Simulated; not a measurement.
# W2Cl8S2, r2SCAN with spin-orbit coupling: a self-consistent calculation at fixed positions

Program: an electronic-structure code (development build), plane waves with its own PAW datasets. The cell matches entry 1527305 of the Crystallography Open Database, at 0.983 times its volume per atom.

## Input

Lengths are in Å, energies in eV and positions fractional. Keys for the starting density, mixing and convergence are left out.

```yaml
crystal:
  lattice:
    - [8.229455, 0.0, 0.0]
    - [-2.194038, 5.644881, 0.0]
    - [-1.699942, -0.140511, 6.667678]
  atoms:
    - { symbol: W, position: [0.7827, 0.1353, 0.2467] }
    - { symbol: W, position: [0.2173, 0.8647, 0.7533] }
    - { symbol: Cl, position: [0.5299, 0.0807, 0.2646] }
    - { symbol: Cl, position: [0.4701, 0.9193, 0.7354] }
    - { symbol: Cl, position: [0.0823, 0.1162, 0.3475] }
    - { symbol: Cl, position: [0.9177, 0.8838, 0.6525] }
    - { symbol: S, position: [0.7067, 0.3079, 0.9685] }
    - { symbol: S, position: [0.2933, 0.6921, 0.0315] }
    - { symbol: Cl, position: [0.7135, 0.4502, 0.4478] }
    - { symbol: Cl, position: [0.2865, 0.5498, 0.5522] }
    - { symbol: Cl, position: [0.8963, 0.7507, 0.1564] }
    - { symbol: Cl, position: [0.1037, 0.2493, 0.8436] }
kpoints:
  mp_grid: { grid: [3, 3, 3], shift: [0.0, 0.5, 0.5] }
magnetization:
  noncollinear: true
  spin_orbit: true
scf:
  occupations: { method: fermi_dirac }
hamiltonian:
  pseudopotentials: { kind: paw_fr }
  xc: r2scan
basis:
  ecutwfc: 500
```

## Result

- Free energy: -31219.0272 eV per cell, -2601.5856 eV per atom (its zero depends on the PAW datasets)
- Energy extrapolated to zero smearing: -31218.9178 eV per cell
- Valence electrons: 96
- k-points at the start of the run: 14
- Spin: spinor wavefunctions, with every site's spin moment under 0.01 μB

Electrons near each atom are the smooth valence density's integral over a sphere (radii in Å: W 1.40, Cl 1.28, S 1.32). The spheres may overlap, only waves up to 11 Å⁻¹ are summed, and the values aren't ionic charges.

| Atom | Electrons |
|---|---|
| W 1 | 12.63 |
| W 2 | 12.63 |
| Cl 3 | 6.56 |
| Cl 4 | 6.56 |
| Cl 5 | 6.24 |
| Cl 6 | 6.24 |
| S 7 | 5.31 |
| S 8 | 5.31 |
| Cl 9 | 6.16 |
| Cl 10 | 6.16 |
| Cl 11 | 6.13 |
| Cl 12 | 6.13 |

Long-wave Fourier components of the smooth valence density, as the integral over the cell of the density times exp(-iG·r), in electrons:

| h k l | d, Å | Re | Im |
|---|---|---|---|
| 1 0 0 | 7.450 | 8.02 | 0.00 |
| 0 0 1 | 6.668 | -2.29 | 0.00 |
| 1 0 -1 | 5.687 | -26.6 | 0.00 |
| 0 1 0 | 5.644 | 18.8 | 0.00 |
| 1 -1 0 | 5.552 | -14.5 | 0.00 |
| 1 -1 -1 | 4.639 | -13.0 | 0.00 |
| 1 0 1 | 4.468 | 24.8 | 0.00 |
| 0 1 -1 | 4.353 | 17.9 | 0.00 |
| 0 1 1 | 4.264 | -14.2 | 0.00 |
| 1 -1 1 | 3.971 | -1.55 | 0.00 |
| 1 1 0 | 3.881 | 18.2 | 0.00 |
| 2 -1 0 | 3.792 | 24.7 | 0.00 |
| 2 0 0 | 3.725 | -15.1 | 0.00 |
| 2 -1 -1 | 3.677 | 5.03 | 0.00 |

A later search on this cell and these settings reached a state 10 meV per atom lower, so the state above isn't the ground state.
